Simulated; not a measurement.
# H4B2O8Cs2, a composed functional: a self-consistent calculation at fixed positions

Program: an electronic-structure code (development build), plane waves with its own PAW datasets. The cell is a known structure type with other elements put in, at an estimated volume. It was generated, and needn't be a real material.

## Input

Lengths are in Å, energies in eV and positions fractional. Keys for the starting density, mixing and convergence are left out.

```yaml
crystal:
  lattice:
    - [7.681454, 0.0, 0.0]
    - [0.0, 6.191023, 0.0]
    - [-1.444795, 0.0, 4.518971]
  atoms:
    - { symbol: H, position: [0.353342, 0.749308, 0.180926] }
    - { symbol: H, position: [0.646658, 0.249308, 0.819074] }
    - { symbol: B, position: [0.23901, 0.763, 0.5288] }
    - { symbol: B, position: [0.76099, 0.263, 0.4712] }
    - { symbol: H, position: [0.0, 0.5, 0.5] }
    - { symbol: H, position: [0.0, 0.0, 0.5] }
    - { symbol: O, position: [0.3237, 0.7556, 0.8463] }
    - { symbol: O, position: [0.6763, 0.2556, 0.1537] }
    - { symbol: O, position: [0.3942, 0.753, 0.3894] }
    - { symbol: O, position: [0.6058, 0.253, 0.6106] }
    - { symbol: Cs, position: [0.26471, 0.25, 0.03156] }
    - { symbol: Cs, position: [0.73529, 0.75, 0.96844] }
    - { symbol: O, position: [0.124, 0.942, 0.4007] }
    - { symbol: O, position: [0.876, 0.442, 0.5993] }
    - { symbol: O, position: [0.136, 0.546, 0.433] }
    - { symbol: O, position: [0.864, 0.046, 0.567] }
kpoints:
  mp_grid: { grid: [3, 3, 4], shift: [0.0, 0.0, 0.5] }
magnetization:
  spin_polarized: false
scf:
  occupations: { method: fermi_dirac }
  lower_state_search: "off"
hamiltonian:
  pseudopotentials: { kind: paw }
  xc: { exchange: r2scan, correlation: pbesol }
basis:
  ecutwfc: 500
```

## Result

- Free energy: -16328.1864 eV per cell, -1020.5116 eV per atom (its zero depends on the PAW datasets)
- Energy extrapolated to zero smearing: -16327.9346 eV per cell
- Valence electrons: 76
- k-points at the start of the run: 12
- Spin: not polarised

Electrons near each atom are the smooth valence density's integral over a sphere (radii in Å: H 0.66, B 1.15, O 0.95, Cs 1.40). The spheres may overlap, only waves up to 11 Å⁻¹ are summed, and the values aren't ionic charges.

| Atom | Electrons |
|---|---|
| H 1 | 1.16 |
| H 2 | 1.16 |
| B 3 | 4.84 |
| B 4 | 4.84 |
| H 5 | 0.78 |
| H 6 | 0.78 |
| O 7 | 5.68 |
| O 8 | 5.68 |
| O 9 | 5.91 |
| O 10 | 5.91 |
| Cs 11 | 6.70 |
| Cs 12 | 6.70 |
| O 13 | 5.79 |
| O 14 | 5.79 |
| O 15 | 5.68 |
| O 16 | 5.68 |

Long-wave Fourier components of the smooth valence density, as its integral over the cell times exp(-iG·r), in electrons:

| h k l | d, Å | Re | Im |
|---|---|---|---|
| 1 0 0 | 7.317 | 1.17 | 0.00 |
| 1 1 0 | 4.726 | 15.2 | -0.08 |
| 1 -1 0 | 4.726 | -15.2 | -0.08 |
| 0 0 1 | 4.519 | -14.6 | 0.00 |
| 1 0 -1 | 4.507 | -5.16 | 0.00 |
| 2 0 0 | 3.658 | -15.1 | 0.00 |
| 0 1 1 | 3.650 | 0.34 | -1.37 |
| 0 1 -1 | 3.650 | -0.34 | 1.37 |
| 1 1 -1 | 3.644 | -14.5 | 0.26 |
| 1 -1 -1 | 3.644 | 14.5 | 0.26 |
| 1 0 1 | 3.409 | -15.6 | 0.00 |
| 2 0 -1 | 3.393 | -1.31 | 0.00 |
| 2 1 0 | 3.150 | -9.94 | 0.44 |
| 2 -1 0 | 3.150 | 9.94 | 0.44 |

This state isn't known to be the ground state.
